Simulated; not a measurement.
# Rb2Fe2F8, a composed functional: a self-consistent calculation at fixed positions

Program: an electronic-structure code (development build), plane waves with its own PAW datasets. The cell is a known structure type with other elements put in, at an estimated volume. It was generated, and needn't be a real material.

## Input

Lengths are in Å, energies in eV and positions fractional. Keys for the starting density, mixing and convergence are left out.

```yaml
crystal:
  lattice:
    - [5.03065836, 0.0, 0.0]
    - [0.0, 5.03065836, 0.0]
    - [0.0, 0.0, 6.16734244]
  atoms:
    - { symbol: Rb, position: [0.0, 0.5, 0.5] }
    - { symbol: Rb, position: [0.5, 0.0, 0.5] }
    - { symbol: Fe, position: [0.0, 0.0, 0.0] }
    - { symbol: Fe, position: [0.5, 0.5, 0.0] }
    - { symbol: F, position: [0.237, 0.737, 0.0] }
    - { symbol: F, position: [0.263, 0.237, 0.0] }
    - { symbol: F, position: [0.763, 0.263, 0.0] }
    - { symbol: F, position: [0.737, 0.763, 0.0] }
    - { symbol: F, position: [0.0, 0.0, 0.273] }
    - { symbol: F, position: [0.5, 0.5, 0.727] }
    - { symbol: F, position: [0.0, 0.0, 0.727] }
    - { symbol: F, position: [0.5, 0.5, 0.273] }
kpoints:
  mp_grid: { grid: [4, 4, 3], shift: [0.5, 0.5, 0.5] }
magnetization:
  spin_polarized: false
scf:
  occupations: { method: fermi_dirac }
  lower_state_search: "off"
hamiltonian:
  pseudopotentials: { kind: paw }
  xc: { exchange: rpw86, correlation: lyp }
basis:
  ecutwfc: 420
```

## Result

- Free energy: -22152.6200 eV per cell, -1846.0517 eV per atom (its zero depends on the PAW datasets)
- Energy extrapolated to zero smearing: -22152.4471 eV per cell
- Valence electrons: 106
- k-points at the start of the run: 6
- Spin: not polarised

Electrons near each atom are the smooth valence density's integral over a sphere (radii in Å: Rb 1.40, Fe 1.40, F 0.96). The spheres may overlap, only waves up to 11 Å⁻¹ are summed, and the values aren't ionic charges.

| Atom | Electrons |
|---|---|
| Rb 1 | 7.45 |
| Rb 2 | 7.45 |
| Fe 3 | 18.92 |
| Fe 4 | 18.92 |
| F 5 | 6.84 |
| F 6 | 6.84 |
| F 7 | 6.84 |
| F 8 | 6.84 |
| F 9 | 6.82 |
| F 10 | 6.82 |
| F 11 | 6.82 |
| F 12 | 6.82 |

Long-wave Fourier components of the smooth valence density, as its integral over the cell times exp(-iG·r), in electrons:

| h k l | d, Å | Re | Im |
|---|---|---|---|
| 0 0 1 | 6.167 | 37.1 | 0.00 |
| 1 1 0 | 3.557 | 37.9 | 0.00 |
| 1 -1 0 | 3.557 | 37.9 | 0.00 |
| 0 0 2 | 3.084 | 32.1 | 0.00 |
| 1 1 1 | 3.081 | 27.9 | 0.00 |
| 1 1 -1 | 3.081 | 27.9 | 0.00 |
| 1 -1 1 | 3.081 | 27.9 | 0.00 |
| 1 -1 -1 | 3.081 | 27.9 | 0.00 |
| 0 2 0 | 2.515 | 26.9 | 0.00 |
| 2 0 0 | 2.515 | 26.9 | 0.00 |
| 1 1 2 | 2.330 | -4.35 | 0.00 |
| 1 1 -2 | 2.330 | -4.35 | 0.00 |
| 1 -1 2 | 2.330 | -4.35 | 0.00 |
| 1 -1 -2 | 2.330 | -4.35 | 0.00 |

This state isn't known to be the ground state.
